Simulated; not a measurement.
# Mo2PS8, r2SCAN: a self-consistent calculation at fixed positions

Program: an electronic-structure code (development build), plane waves with its own PAW datasets. The cell is a crystal's, with a point defect. It was generated, and needn't be a real material.

## Input

Lengths are in Å, energies in eV and positions fractional. Keys for the starting density, mixing and convergence are left out.

```yaml
crystal:
  lattice:
    - [-3.987697, 4.057462, 3.591316]
    - [3.926687, -4.034061, 3.494784]
    - [3.967252, 4.013616, -3.564554]
  atoms:
    - { symbol: Mo, position: [0.873131, 0.126552, 0.753966] }
    - { symbol: Mo, position: [0.178142, 0.910617, 0.291839] }
    - { symbol: P, position: [0.388796, 0.638841, 0.724831] }
    - { symbol: S, position: [0.645256, 0.22299, 0.430768] }
    - { symbol: S, position: [0.208993, 0.273854, 0.572127] }
    - { symbol: S, position: [0.272396, 0.175425, 0.00626] }
    - { symbol: S, position: [0.181673, 0.6158, 0.91875] }
    - { symbol: S, position: [0.357042, 0.790341, 0.575471] }
    - { symbol: S, position: [0.779901, 0.361987, 0.073202] }
    - { symbol: S, position: [0.705948, 0.773328, 0.917522] }
    - { symbol: S, position: [0.76727, 0.694903, 0.426504] }
kpoints:
  mp_grid: { grid: [4, 4, 3], shift: [0.5, 0.0, 0.5] }
magnetization:
  spin_polarized: false
scf:
  occupations: { method: fermi_dirac, width: 0.0385 }
  lower_state_search: "off"
hamiltonian:
  pseudopotentials: { kind: paw }
  xc: r2scan
basis:
  ecutwfc: 500
```

## Result

- Free energy: -17934.1485 eV per cell, -1630.3771 eV per atom (its zero depends on the PAW datasets)
- Energy extrapolated to zero smearing: -17934.1275 eV per cell
- Valence electrons: 81
- k-points at the start of the run: 24
- Spin: not polarised

Electrons near each atom are the smooth valence density's integral over a sphere (radii in Å: Mo 1.40, P 1.39, S 1.32). The spheres may overlap, only waves up to 11 Å⁻¹ are summed, and the values aren't ionic charges.

| Atom | Electrons |
|---|---|
| Mo 1 | 12.17 |
| Mo 2 | 12.21 |
| P 3 | 7.15 |
| S 4 | 5.08 |
| S 5 | 5.67 |
| S 6 | 5.05 |
| S 7 | 5.40 |
| S 8 | 6.07 |
| S 9 | 5.04 |
| S 10 | 5.76 |
| S 11 | 5.02 |

Long-wave Fourier components of the smooth valence density, as its integral over the cell times exp(-iG·r), in electrons:

| h k l | d, Å | Re | Im |
|---|---|---|---|
| 1 -1 0 | 5.657 | -1.64 | 2.00 |
| 0 0 1 | 5.629 | -2.97 | 6.43 |
| 1 0 0 | 5.342 | 6.85 | -3.86 |
| 1 0 -1 | 5.319 | 10.3 | 1.96 |
| 0 1 -1 | 5.307 | -10.2 | 0.55 |
| 0 1 0 | 5.227 | 10.9 | 0.28 |
| 1 -1 1 | 4.035 | -26.3 | 3.64 |
| 1 -1 -1 | 3.946 | 26.5 | -0.39 |
| 1 1 -1 | 3.543 | 1.29 | -0.52 |
| 2 -1 0 | 3.228 | -6.86 | 1.83 |
| 0 1 -2 | 3.202 | -3.87 | -4.68 |
| 2 -1 -1 | 3.200 | 0.66 | -1.03 |
| 1 0 1 | 3.197 | -4.03 | 2.83 |
| 1 -2 1 | 3.192 | -2.95 | 2.14 |

This state isn't known to be the ground state.
